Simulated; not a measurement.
# KGdSe2, PBE0: a self-consistent calculation at fixed positions

Program: an electronic-structure code (development build), plane waves with its own PAW datasets. The cell is a known structure type with other elements put in, at an estimated volume. It was generated, and needn't be a real material.

## Input

Lengths are in Å, energies in eV and positions fractional. Keys for the starting density, mixing and convergence are left out.

```yaml
crystal:
  lattice:
    - [2.099161, 3.635854, 0.0]
    - [-2.099161, 3.635854, 0.0]
    - [-2.099161, 1.211948, 7.726374]
  atoms:
    - { symbol: K, position: [0.5, 0.0, 0.5] }
    - { symbol: Gd, position: [0.0, 0.0, 0.0], spin: 7.0 }
    - { symbol: Se, position: [0.2653, 0.4694, 0.7959] }
    - { symbol: Se, position: [0.7347, 0.5306, 0.2041] }
kpoints:
  mp_grid: { grid: [3, 3, 1], shift: [0, 0, 0] }
magnetization:
  spin_polarized: true
scf:
  occupations: { method: fermi_dirac }
hamiltonian:
  pseudopotentials: { kind: paw }
  xc: pbe0
basis:
  ecutwfc: 420
```

## Result

The hybrid ran on the mesh above. Its free energy and density were then corrected to a 5×5×3 mesh, by adding the change that a PBE run showed between the two meshes.

- Free energy: -21820.8185 eV per cell, -5455.2046 eV per atom (its zero depends on the PAW datasets)
- Valence electrons: 59
- k-points at the start of the run: 4
- Spin: collinear
- Total spin moment of the cell: about 7.0 μB

Electrons near each atom are the smooth valence density's integral over a sphere (radii in Å: K 1.40, Gd 1.40, Se 1.40). The spheres may overlap, only waves up to 11 Å⁻¹ are summed, and the values aren't ionic charges. The spin moments are the program's own, from other spheres that don't overlap.

| Atom | Electrons | Spin moment, μB |
|---|---|---|
| K 1 | 7.83 | 0.00 |
| Gd 2 | 15.56 | 7.00 |
| Se 3 | 15.16 | -0.03 |
| Se 4 | 15.16 | -0.03 |

Long-wave Fourier components of the smooth valence density, as its integral over the cell times exp(-iG·r), in electrons:

| h k l | d, Å | Re | Im |
|---|---|---|---|
| 0 0 1 | 7.726 | 16.7 | 0.00 |
| 0 0 2 | 3.863 | -2.74 | 0.00 |
| 0 1 1 | 3.592 | 3.62 | 0.00 |
| 1 0 0 | 3.592 | 3.62 | 0.00 |
| 1 1 0 | 3.592 | 3.62 | 0.00 |
| 0 1 0 | 3.469 | -6.25 | 0.00 |
| 1 0 -1 | 3.469 | -6.26 | 0.00 |
| 1 1 1 | 3.469 | -6.26 | 0.00 |
| 0 1 2 | 3.080 | 36.4 | 0.00 |
| 1 0 1 | 3.080 | 36.4 | 0.00 |
| 1 1 -1 | 3.080 | 36.4 | 0.00 |
| 0 1 -1 | 2.861 | -4.71 | 0.00 |
| 1 0 -2 | 2.861 | -4.71 | 0.00 |
| 1 1 2 | 2.861 | -4.71 | 0.00 |

This state isn't known to be the ground state.
